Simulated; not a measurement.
# Ca4H4Br4, r2SCAN: a self-consistent calculation at fixed positions

Program: an electronic-structure code (development build), plane waves with its own PAW datasets. The cell is strained, with displaced atoms. It was generated, and needn't be a real material.

## Input

Lengths are in Å, energies in eV and positions fractional. Keys for the starting density, mixing and convergence are left out.

```yaml
crystal:
  lattice:
    - [7.737509, 0.01524, -0.027588]
    - [0.00762, 3.886514, -0.006811]
    - [3.840469, -0.006347, 7.902852]
  atoms:
    - { symbol: Ca, position: [0.453268, 0.503775, 0.150306] }
    - { symbol: Ca, position: [0.942951, 0.527361, 0.145306] }
    - { symbol: Ca, position: [0.336002, 0.949998, 0.889733] }
    - { symbol: Ca, position: [0.82831, 0.026459, 0.858817] }
    - { symbol: H, position: [0.019344, 0.926833, 0.962919] }
    - { symbol: H, position: [0.47921, 0.011022, 0.004722] }
    - { symbol: H, position: [0.255683, 0.513147, 0.999236] }
    - { symbol: H, position: [0.741635, 0.421819, 0.984566] }
    - { symbol: Br, position: [0.177963, 0.49712, 0.663682] }
    - { symbol: Br, position: [0.661634, 0.519279, 0.654642] }
    - { symbol: Br, position: [0.068449, 0.023287, 0.346686] }
    - { symbol: Br, position: [0.600254, 0.001025, 0.317203] }
kpoints:
  mp_grid: { grid: [3, 5, 3], shift: [0.0, 0.0, 0.0] }
magnetization:
  spin_polarized: false
scf:
  occupations: { method: cold, width: 0.0392 }
  lower_state_search: "off"
hamiltonian:
  pseudopotentials: { kind: paw }
  xc: r2scan
basis:
  ecutwfc: 500
```

## Result

- Free energy: -18537.9188 eV per cell, -1544.8266 eV per atom (its zero depends on the PAW datasets)
- Energy extrapolated to zero smearing: -18537.9188 eV per cell
- Valence electrons: 72
- k-points at the start of the run: 23
- Spin: not polarised

Electrons near each atom are the smooth valence density's integral over a sphere (radii in Å: Ca 1.40, H 0.66, Br 1.40). The spheres may overlap, only waves up to 11 Å⁻¹ are summed, and the values aren't ionic charges.

| Atom | Electrons |
|---|---|
| Ca 1 | 8.43 |
| Ca 2 | 8.40 |
| Ca 3 | 8.59 |
| Ca 4 | 8.48 |
| H 5 | 0.71 |
| H 6 | 0.74 |
| H 7 | 0.73 |
| H 8 | 0.74 |
| Br 9 | 6.10 |
| Br 10 | 6.10 |
| Br 11 | 6.10 |
| Br 12 | 6.14 |

Long-wave Fourier components of the smooth valence density, as its integral over the cell times exp(-iG·r), in electrons:

| h k l | d, Å | Re | Im |
|---|---|---|---|
| 0 0 1 | 7.917 | 14.1 | -1.55 |
| 1 0 0 | 6.971 | -0.53 | 1.15 |
| 1 0 1 | 6.932 | -0.82 | -0.42 |
| 1 0 -1 | 4.375 | -1.84 | -1.13 |
| 1 0 2 | 4.346 | -0.20 | -1.39 |
| 0 0 2 | 3.958 | -8.17 | 0.18 |
| 0 1 0 | 3.886 | -0.32 | 2.07 |
| 2 0 1 | 3.869 | -0.04 | -0.30 |
| 0 1 -1 | 3.494 | 1.78 | -4.24 |
| 2 0 0 | 3.486 | 3.07 | 5.63 |
| 0 1 1 | 3.484 | 1.14 | 7.57 |
| 2 0 2 | 3.466 | -6.30 | -5.16 |
| 1 1 0 | 3.402 | 2.78 | -0.15 |
| 1 1 1 | 3.393 | 1.88 | 1.79 |

This state isn't known to be the ground state.
